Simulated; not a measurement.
# KH2, a composed functional: a self-consistent calculation at fixed positions

Program: an electronic-structure code (development build), plane waves with its own PAW datasets. The cell is a crystal's, with a point defect. It was generated, and needn't be a real material.

## Input

Lengths are in Å, energies in eV and positions fractional. Keys for the starting density, mixing and convergence are left out.

```yaml
crystal:
  lattice:
    - [-2.887424, 0.025257, 2.837498]
    - [2.913506, -0.029001, 2.86358]
    - [-0.054257, 5.625087, -0.003744]
  atoms:
    - { symbol: K, position: [0.001084, 0.973697, 0.00374] }
    - { symbol: H, position: [0.02489, 0.987017, 0.500527] }
    - { symbol: H, position: [0.484289, 0.488052, 9.4e-05] }
kpoints:
  mp_grid: { grid: [5, 5, 3], shift: [0.5, 0.5, 0.0] }
magnetization:
  spin_polarized: false
scf:
  occupations: { method: fermi_dirac }
  lower_state_search: "off"
hamiltonian:
  pseudopotentials: { kind: paw }
  xc: { exchange: rpw86, correlation: pbe }
basis:
  ecutwfc: 420
```

## Result

- Free energy: -1585.5011 eV per cell, -528.5004 eV per atom (its zero depends on the PAW datasets)
- Energy extrapolated to zero smearing: -1585.4228 eV per cell
- Valence electrons: 11
- k-points at the start of the run: 38
- Spin: not polarised

Electrons near each atom are the smooth valence density's integral over a sphere (radii in Å: K 1.40, H 0.66). The spheres may overlap, only waves up to 11 Å⁻¹ are summed, and the values aren't ionic charges.

| Atom | Electrons |
|---|---|
| K 1 | 7.80 |
| H 2 | 0.50 |
| H 3 | 0.55 |

Long-wave Fourier components of the smooth valence density, as its integral over the cell times exp(-iG·r), in electrons:

| h k l | d, Å | Re | Im |
|---|---|---|---|
| 0 0 1 | 5.624 | 7.23 | -0.17 |
| 0 1 0 | 4.084 | 6.07 | 1.03 |
| 1 0 0 | 4.047 | 6.13 | -0.27 |
| 0 1 -1 | 3.327 | 3.87 | 0.91 |
| 1 0 1 | 3.305 | 3.96 | -0.13 |
| 0 1 1 | 3.283 | 3.88 | 0.66 |
| 1 0 -1 | 3.266 | 3.93 | 0.12 |
| 1 -1 0 | 2.900 | 6.19 | -0.97 |
| 1 1 0 | 2.850 | 6.10 | 0.84 |
| 0 0 2 | 2.812 | 6.10 | -0.23 |
| 1 -1 1 | 2.598 | 4.38 | -0.70 |
| 1 -1 -1 | 2.558 | 4.34 | -0.49 |
| 1 1 -1 | 2.544 | 4.26 | 0.92 |
| 1 1 1 | 2.541 | 4.29 | 0.72 |

This state isn't known to be the ground state.
